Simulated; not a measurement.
# DyAlF5, r2SCAN +U: a self-consistent calculation at fixed positions

Program: an electronic-structure code (development build), plane waves with its own PAW datasets. The cell is a known structure type with other elements put in, then strained and with its atoms displaced. It was generated, and needn't be a real material.

## Input

Lengths are in Å, energies in eV and positions fractional. Keys for the starting density, mixing and convergence are left out.

```yaml
crystal:
  lattice:
    - [-0.023333, -0.048923, 3.732873]
    - [3.790214, -3.106143, 1.884779]
    - [3.873779, 3.177638, -1.932642]
  atoms:
    - { symbol: Dy, position: [0.013037, 0.006496, 0.017732] }
    - { symbol: Al, position: [0.001395, 0.500504, 0.500082] }
    - { symbol: F, position: [0.027237, 0.724266, 0.747524] }
    - { symbol: F, position: [0.016092, 0.261853, 0.258876] }
    - { symbol: F, position: [0.530651, 0.492237, 0.506047] }
    - { symbol: F, position: [0.663413, 0.783947, 0.20797] }
    - { symbol: F, position: [0.267995, 0.238171, 0.796895] }
kpoints:
  mp_grid: { grid: [6, 4, 4], shift: [0.5, 0.5, 0.0] }
magnetization:
  spin_polarized: false
scf:
  occupations: { method: fermi_dirac }
hamiltonian:
  pseudopotentials: { kind: paw }
  xc: r2scan
  hubbard:
    projectors: all-electron-ortho-atomic
    sites: [{ species: Dy, l: f, u_eff: 5.03 }]
basis:
  ecutwfc: 500
```

## Result

- Free energy: -15212.6975 eV per cell, -2173.2425 eV per atom (its zero depends on the PAW datasets)
- Energy extrapolated to zero smearing: -15212.6938 eV per cell
- Valence electrons: 58
- k-points at the start of the run: 48
- Spin: not polarised

Electrons near each atom are the smooth valence density's integral over a sphere (radii in Å: Dy 1.40, Al 1.40, F 0.96). The spheres may overlap, only waves up to 11 Å⁻¹ are summed, and the values aren't ionic charges.

| Atom | Electrons |
|---|---|
| Dy 1 | 18.58 |
| Al 2 | 4.51 |
| F 3 | 6.84 |
| F 4 | 6.89 |
| F 5 | 6.83 |
| F 6 | 6.86 |
| F 7 | 6.85 |

Eigenvalues of the Hubbard occupation matrices (for one spin):

- Dy 1 4f: 0.01 0.01 0.99 1.00 1.00 1.00 1.00

Long-wave Fourier components of the smooth valence density, as its integral over the cell times exp(-iG·r), in electrons:

| h k l | d, Å | Re | Im |
|---|---|---|---|
| 0 0 1 | 4.880 | 11.6 | -1.54 |
| 0 1 0 | 4.791 | 8.85 | -1.14 |
| 0 1 1 | 3.831 | 21.5 | -3.50 |
| 1 0 -1 | 3.371 | 6.87 | -3.10 |
| 1 1 0 | 3.339 | 6.61 | -4.08 |
| 1 1 -1 | 3.240 | 18.8 | -0.50 |
| 1 0 0 | 3.165 | 15.9 | -2.31 |
| 0 1 -1 | 3.116 | 20.3 | 2.70 |
| 1 0 -2 | 2.499 | -5.59 | 2.62 |
| 1 2 0 | 2.450 | -2.95 | -0.79 |
| 1 -1 -1 | 2.441 | -4.86 | 2.75 |
| 0 0 2 | 2.440 | -2.29 | -2.17 |
| 1 1 1 | 2.439 | -7.83 | -1.12 |
| 0 2 0 | 2.396 | -2.75 | 0.05 |

This state isn't known to be the ground state.
